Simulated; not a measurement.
# Cs2NdCl6Na, a composed functional: a self-consistent calculation at fixed positions

Program: an electronic-structure code (development build), plane waves with its own PAW datasets. The cell is a known structure type with other elements put in, at an estimated volume. It was generated, and needn't be a real material.

## Input

Lengths are in Å, energies in eV and positions fractional. Keys for the starting density, mixing and convergence are left out.

```yaml
crystal:
  lattice:
    - [0.0, 5.43858407, 5.43858407]
    - [5.43858407, 0.0, 5.43858407]
    - [5.43858407, 5.43858407, 0.0]
  atoms:
    - { symbol: Cs, position: [0.25, 0.25, 0.25] }
    - { symbol: Cs, position: [0.75, 0.75, 0.75] }
    - { symbol: Nd, position: [0.0, 0.0, 0.0] }
    - { symbol: Cl, position: [0.7561, 0.2439, 0.2439] }
    - { symbol: Cl, position: [0.2439, 0.7561, 0.2439] }
    - { symbol: Cl, position: [0.2439, 0.7561, 0.7561] }
    - { symbol: Cl, position: [0.7561, 0.2439, 0.7561] }
    - { symbol: Cl, position: [0.2439, 0.2439, 0.7561] }
    - { symbol: Cl, position: [0.7561, 0.7561, 0.2439] }
    - { symbol: Na, position: [0.5, 0.5, 0.5] }
kpoints:
  mp_grid: { grid: [3, 3, 3], shift: [0.0, 0.0, 0.0] }
magnetization:
  spin_polarized: false
scf:
  occupations: { method: fermi_dirac, width: 0.0333 }
  lower_state_search: "off"
hamiltonian:
  pseudopotentials: { kind: paw }
  xc: { exchange: { rpbe: 0.68, slater: 0.32 }, correlation: pbe }
basis:
  ecutwfc: 420
```

## Result

- Free energy: -26350.0275 eV per cell, -2635.0027 eV per atom (its zero depends on the PAW datasets)
- Energy extrapolated to zero smearing: -26349.9462 eV per cell
- Valence electrons: 83
- k-points at the start of the run: 4
- Spin: not polarised

Electrons near each atom are the smooth valence density's integral over a sphere (radii in Å: Cs 1.40, Nd 1.40, Cl 1.28, Na 1.40). The spheres may overlap, only waves up to 11 Å⁻¹ are summed, and the values aren't ionic charges.

| Atom | Electrons |
|---|---|
| Cs 1 | 6.68 |
| Cs 2 | 6.68 |
| Nd 3 | 11.58 |
| Cl 4 | 6.24 |
| Cl 5 | 6.24 |
| Cl 6 | 6.24 |
| Cl 7 | 6.24 |
| Cl 8 | 6.24 |
| Cl 9 | 6.24 |
| Na 10 | 8.26 |

Long-wave Fourier components of the smooth valence density, as its integral over the cell times exp(-iG·r), in electrons:

| h k l | d, Å | Re | Im |
|---|---|---|---|
| 0 0 1 | 6.280 | 4.58 | 0.00 |
| 0 1 0 | 6.280 | 4.58 | 0.00 |
| 1 0 0 | 6.280 | 4.58 | 0.00 |
| 1 1 1 | 6.280 | 4.58 | 0.00 |
| 0 1 1 | 5.439 | 17.8 | 0.00 |
| 1 0 1 | 5.439 | 17.8 | 0.00 |
| 1 1 0 | 5.439 | 17.8 | 0.00 |
| 0 1 -1 | 3.846 | 15.2 | 0.00 |
| 1 0 -1 | 3.846 | 15.2 | 0.00 |
| 1 1 2 | 3.846 | 15.2 | 0.00 |
| 1 2 1 | 3.846 | 15.2 | 0.00 |
| 1 -1 0 | 3.846 | 15.2 | 0.00 |
| 2 1 1 | 3.846 | 15.2 | 0.00 |
| 0 1 2 | 3.280 | 0.08 | 0.00 |

This state isn't known to be the ground state.
